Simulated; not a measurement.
# Ti2C2O6, PBE +U: a self-consistent calculation at fixed positions

Program: an electronic-structure code (development build), plane waves with its own PAW datasets. The cell is a known structure type with other elements put in, at an estimated volume. It was generated, and needn't be a real material.

## Input

Lengths are in Å, energies in eV and positions fractional. Keys for the starting density, mixing and convergence are left out.

```yaml
crystal:
  lattice:
    - [2.29491486, 3.97490721, 0.0]
    - [-2.29491486, 3.97490721, 0.0]
    - [-2.29491486, 1.3249654, 4.96844365]
  atoms:
    - { symbol: Ti, position: [0.0, 0.0, 0.0] }
    - { symbol: Ti, position: [0.5, 0.0, 0.5] }
    - { symbol: C, position: [0.25, 0.5, 0.75] }
    - { symbol: C, position: [0.75, 0.5, 0.25] }
    - { symbol: O, position: [0.5275, 0.2225, 0.75] }
    - { symbol: O, position: [0.25, 0.7775, 0.75] }
    - { symbol: O, position: [0.9725, 0.5, 0.75] }
    - { symbol: O, position: [0.4725, 0.7775, 0.25] }
    - { symbol: O, position: [0.75, 0.2225, 0.25] }
    - { symbol: O, position: [0.0275, 0.5, 0.25] }
kpoints:
  mp_grid: { grid: [5, 5, 4], shift: [0.0, 0.0, 0.0] }
magnetization:
  spin_polarized: true
scf:
  occupations: { method: fermi_dirac, width: 0.0237 }
hamiltonian:
  pseudopotentials: { kind: paw }
  xc: pbe
  hubbard:
    projectors: all-electron-atomic
    sites: [{ species: Ti, l: d, u: 2.11, j: 0.8 }]
basis:
  ecutwfc: 420
```

## Result

- Free energy: -8905.0074 eV per cell, -890.5007 eV per atom (its zero depends on the PAW datasets)
- Energy extrapolated to zero smearing: -8905.0069 eV per cell
- Valence electrons: 68
- k-points at the start of the run: 33
- Spin: collinear
- Total spin moment of the cell: about 4.0 μB

Electrons near each atom are the smooth valence density's integral over a sphere (radii in Å: Ti 1.40, C 1.06, O 0.95). The spheres may overlap, only waves up to 11 Å⁻¹ are summed, and the values aren't ionic charges. The spin moments are the program's own, from other spheres that don't overlap.

| Atom | Electrons | Spin moment, μB |
|---|---|---|
| Ti 1 | 11.43 | 1.26 |
| Ti 2 | 11.43 | 1.26 |
| C 3 | 6.14 | 0.04 |
| C 4 | 6.14 | 0.04 |
| O 5 | 6.06 | 0.01 |
| O 6 | 6.06 | 0.01 |
| O 7 | 6.07 | 0.01 |
| O 8 | 6.06 | 0.01 |
| O 9 | 6.06 | 0.01 |
| O 10 | 6.07 | 0.01 |

Long-wave Fourier components of the smooth valence density, as its integral over the cell times exp(-iG·r), in electrons:

| h k l | d, Å | Re | Im |
|---|---|---|---|
| 0 1 0 | 3.507 | 5.39 | 0.00 |
| 1 0 -1 | 3.507 | 5.39 | 0.00 |
| 1 1 1 | 3.507 | 5.39 | 0.00 |
| 0 1 2 | 2.719 | 22.8 | 0.00 |
| 1 1 -1 | 2.719 | 22.8 | 0.00 |
| 1 0 1 | 2.719 | 22.8 | 0.00 |
| 0 0 2 | 2.484 | -13.8 | 0.00 |
| 1 2 1 | 2.295 | 5.03 | 0.00 |
| 1 -1 -1 | 2.295 | 5.03 | 0.00 |
| 2 1 0 | 2.295 | 5.03 | 0.00 |
| 1 2 0 | 2.083 | 14.9 | 0.00 |
| 1 2 2 | 2.083 | -14.9 | 0.00 |
| 1 -1 0 | 2.083 | -14.9 | 0.00 |
| 1 -1 -2 | 2.083 | 14.9 | 0.00 |

This state isn't known to be the ground state.
